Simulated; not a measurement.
# Ba2F2Sc2Sb2, HSE06: a self-consistent calculation at fixed positions

Program: an electronic-structure code (development build), plane waves with its own PAW datasets. The cell is a known structure type with other elements put in, then strained and with its atoms displaced. It was generated, and needn't be a real material.

## Input

Lengths are in Å, energies in eV and positions fractional. Keys for the starting density, mixing and convergence are left out.

```yaml
crystal:
  lattice:
    - [4.535968, -0.002075, 0.009145]
    - [-0.002075, 4.512691, 0.00331]
    - [0.020149, 0.007292, 9.963376]
  atoms:
    - { symbol: Ba, position: [0.761311, 0.753895, 0.355185] }
    - { symbol: Ba, position: [0.25069, 0.255251, 0.651278] }
    - { symbol: F, position: [0.269241, 0.746565, 0.507421] }
    - { symbol: F, position: [0.75398, 0.258644, 0.505509] }
    - { symbol: Sc, position: [0.25527, 0.730512, 0.999259] }
    - { symbol: Sc, position: [0.753033, 0.238967, 8.2e-05] }
    - { symbol: Sb, position: [0.25621, 0.257041, 0.167437] }
    - { symbol: Sb, position: [0.752117, 0.761521, 0.830921] }
kpoints:
  mp_grid: { grid: [3, 3, 1], shift: [0, 0, 0] }
magnetization:
  spin_polarized: false
scf:
  occupations: { method: gaussian, width: 0.0154 }
hamiltonian:
  pseudopotentials: { kind: paw }
  xc: hse06
basis:
  ecutwfc: 420
```

## Result

The hybrid ran on the mesh above. Its free energy and density were then corrected to a 4×4×2 mesh, by adding the change that a PBE run showed between the two meshes.

- Free energy: -30785.3636 eV per cell, -3848.1704 eV per atom (its zero depends on the PAW datasets)
- Valence electrons: 86
- k-points at the start of the run: 5
- Spin: not polarised

Electrons near each atom are the smooth valence density's integral over a sphere (radii in Å: Ba 1.40, F 0.96, Sc 1.40, Sb 1.40). The spheres may overlap, only waves up to 11 Å⁻¹ are summed, and the values aren't ionic charges.

| Atom | Electrons |
|---|---|
| Ba 1 | 7.33 |
| Ba 2 | 7.34 |
| F 3 | 6.73 |
| F 4 | 6.73 |
| Sc 5 | 9.59 |
| Sc 6 | 9.59 |
| Sb 7 | 13.39 |
| Sb 8 | 13.39 |

Long-wave Fourier components of the smooth valence density, as its integral over the cell times exp(-iG·r), in electrons:

| h k l | d, Å | Re | Im |
|---|---|---|---|
| 0 0 1 | 9.963 | 10.3 | 0.90 |
| 0 0 2 | 4.982 | 14.0 | -0.99 |
| 1 0 0 | 4.536 | -0.64 | 0.03 |
| 0 1 0 | 4.513 | -0.65 | -0.06 |
| 1 0 1 | 4.135 | -10.6 | -0.15 |
| 1 0 -1 | 4.122 | 10.8 | -0.45 |
| 0 1 1 | 4.113 | -10.7 | 0.54 |
| 0 1 -1 | 4.108 | 11.1 | -1.18 |
| 1 0 2 | 3.361 | -25.3 | 1.01 |
| 1 0 -2 | 3.347 | 24.0 | -0.58 |
| 0 1 2 | 3.347 | -25.4 | 1.37 |
| 0 1 -2 | 3.342 | 23.5 | -1.13 |
| 0 0 3 | 3.321 | -9.81 | 0.76 |
| 1 -1 0 | 3.201 | 2.03 | 2.80 |

This state isn't known to be the ground state.
